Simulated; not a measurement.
# Co2Se4, a composed functional: a self-consistent calculation at fixed positions

Program: an electronic-structure code (development build), plane waves with its own PAW datasets. The cell is a known structure type with other elements put in, then strained and with its atoms displaced. It was generated, and needn't be a real material.

## Input

Lengths are in Å, energies in eV and positions fractional. Keys for the starting density, mixing and convergence are left out.

```yaml
crystal:
  lattice:
    - [3.668752, 0.048497, -0.025786]
    - [0.066225, 4.96768, -0.026988]
    - [-0.041834, -0.032064, 5.763032]
  atoms:
    - { symbol: Co, position: [0.029754, 0.041876, 0.001593] }
    - { symbol: Co, position: [0.544103, 0.561981, 0.486655] }
    - { symbol: Se, position: [0.996799, 0.202881, 0.364208] }
    - { symbol: Se, position: [0.493826, 0.274111, 0.869433] }
    - { symbol: Se, position: [0.945894, 0.774424, 0.621165] }
    - { symbol: Se, position: [0.585669, 0.682688, 0.132427] }
kpoints:
  mp_grid: { grid: [5, 4, 3], shift: [0.0, 0.0, 0.0] }
magnetization:
  spin_polarized: false
scf:
  occupations: { method: fermi_dirac }
  lower_state_search: "off"
hamiltonian:
  pseudopotentials: { kind: paw }
  xc: { exchange: r2scan, correlation: pbesol }
basis:
  ecutwfc: 500
```

## Result

- Free energy: -32207.4941 eV per cell, -5367.9157 eV per atom (its zero depends on the PAW datasets)
- Energy extrapolated to zero smearing: -32207.4202 eV per cell
- Valence electrons: 98
- k-points at the start of the run: 31
- Spin: not polarised

Electrons near each atom are the smooth valence density's integral over a sphere (radii in Å: Co 1.39, Se 1.40). The spheres may overlap, only waves up to 11 Å⁻¹ are summed, and the values aren't ionic charges.

| Atom | Electrons |
|---|---|
| Co 1 | 16.97 |
| Co 2 | 17.41 |
| Se 3 | 15.12 |
| Se 4 | 15.16 |
| Se 5 | 15.51 |
| Se 6 | 15.23 |

Long-wave Fourier components of the smooth valence density, as the integral over the cell of the density times exp(-iG·r), in electrons:

| h k l | d, Å | Re | Im |
|---|---|---|---|
| 0 0 1 | 5.762 | -0.33 | -2.50 |
| 0 1 0 | 4.966 | -0.97 | 1.18 |
| 0 1 -1 | 3.782 | 17.6 | -12.6 |
| 0 1 1 | 3.742 | 18.2 | -8.77 |
| 1 0 0 | 3.667 | 1.32 | 11.2 |
| 1 0 -1 | 3.114 | -6.26 | -3.93 |
| 1 0 1 | 3.075 | -1.43 | -6.47 |
| 1 1 0 | 2.988 | 22.5 | -13.0 |
| 1 -1 0 | 2.914 | 43.4 | -1.15 |
| 0 0 2 | 2.881 | 21.9 | 1.74 |
| 1 1 -1 | 2.672 | 30.0 | 4.27 |
| 1 1 1 | 2.634 | -28.3 | -1.39 |
| 1 -1 -1 | 2.605 | -22.8 | 1.40 |
| 1 -1 1 | 2.595 | 25.9 | -7.56 |

This state isn't known to be the ground state. Spin polarisation was switched off, and a magnetic state may lie much lower.
